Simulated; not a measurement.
# IrF6Ba, r2SCAN: a self-consistent calculation at fixed positions

Program: an electronic-structure code (development build), plane waves with its own PAW datasets. The cell is strained, with displaced atoms. It was generated, and needn't be a real material.

## Input

Lengths are in Å, energies in eV and positions fractional. Keys for the starting density, mixing and convergence are left out.

```yaml
crystal:
  lattice:
    - [3.675396, 1.852755, 2.350548]
    - [-3.858945, 2.067606, 2.4412]
    - [0.094292, -4.144554, 2.593076]
  atoms:
    - { symbol: Ir, position: [0.984595, 0.018146, 0.005782] }
    - { symbol: F, position: [0.233186, 0.328112, 0.941557] }
    - { symbol: F, position: [0.930767, 0.228927, 0.331358] }
    - { symbol: F, position: [0.316805, 0.944128, 0.24077] }
    - { symbol: F, position: [0.757286, 0.678718, 0.080966] }
    - { symbol: F, position: [0.06767, 0.788474, 0.690624] }
    - { symbol: F, position: [0.661212, 0.07751, 0.759744] }
    - { symbol: Ba, position: [0.500233, 0.501437, 0.500111] }
kpoints:
  mp_grid: { grid: [4, 4, 4], shift: [0.5, 0.5, 0.5] }
magnetization:
  spin_polarized: false
scf:
  occupations: { method: fermi_dirac }
  lower_state_search: "off"
hamiltonian:
  pseudopotentials: { kind: paw }
  xc: r2scan
basis:
  ecutwfc: 500
```

## Result

- Free energy: -22775.4590 eV per cell, -2846.9324 eV per atom (its zero depends on the PAW datasets)
- Energy extrapolated to zero smearing: -22775.3352 eV per cell
- Valence electrons: 69
- k-points at the start of the run: 32
- Spin: not polarised

Electrons near each atom are the smooth valence density's integral over a sphere (radii in Å: Ir 1.40, F 0.96, Ba 1.40). The spheres may overlap, only waves up to 11 Å⁻¹ are summed, and the values aren't ionic charges.

| Atom | Electrons |
|---|---|
| Ir 1 | 16.76 |
| F 2 | 6.82 |
| F 3 | 6.79 |
| F 4 | 6.71 |
| F 5 | 6.78 |
| F 6 | 6.76 |
| F 7 | 6.73 |
| Ba 8 | 7.29 |

Long-wave Fourier components of the smooth valence density, as its integral over the cell times exp(-iG·r), in electrons:

| h k l | d, Å | Re | Im |
|---|---|---|---|
| 0 1 0 | 4.882 | 15.4 | -2.22 |
| 0 0 1 | 4.848 | 13.9 | -0.93 |
| 1 0 0 | 4.636 | 13.5 | 0.94 |
| 1 -1 0 | 3.761 | 14.0 | 1.47 |
| 0 1 -1 | 3.665 | 12.0 | -0.96 |
| 1 0 -1 | 3.485 | 12.1 | 1.08 |
| 0 1 1 | 3.252 | 8.16 | -0.56 |
| 1 0 1 | 3.231 | 9.31 | -0.28 |
| 1 1 0 | 3.068 | 8.89 | -0.61 |
| 1 -1 1 | 3.016 | 15.7 | 0.47 |
| 1 -1 -1 | 2.929 | 14.3 | 3.39 |
| 1 1 -1 | 2.752 | 14.5 | -0.25 |
| 1 1 1 | 2.457 | -23.1 | 1.34 |
| 0 2 0 | 2.441 | 1.57 | -1.48 |

This state isn't known to be the ground state.
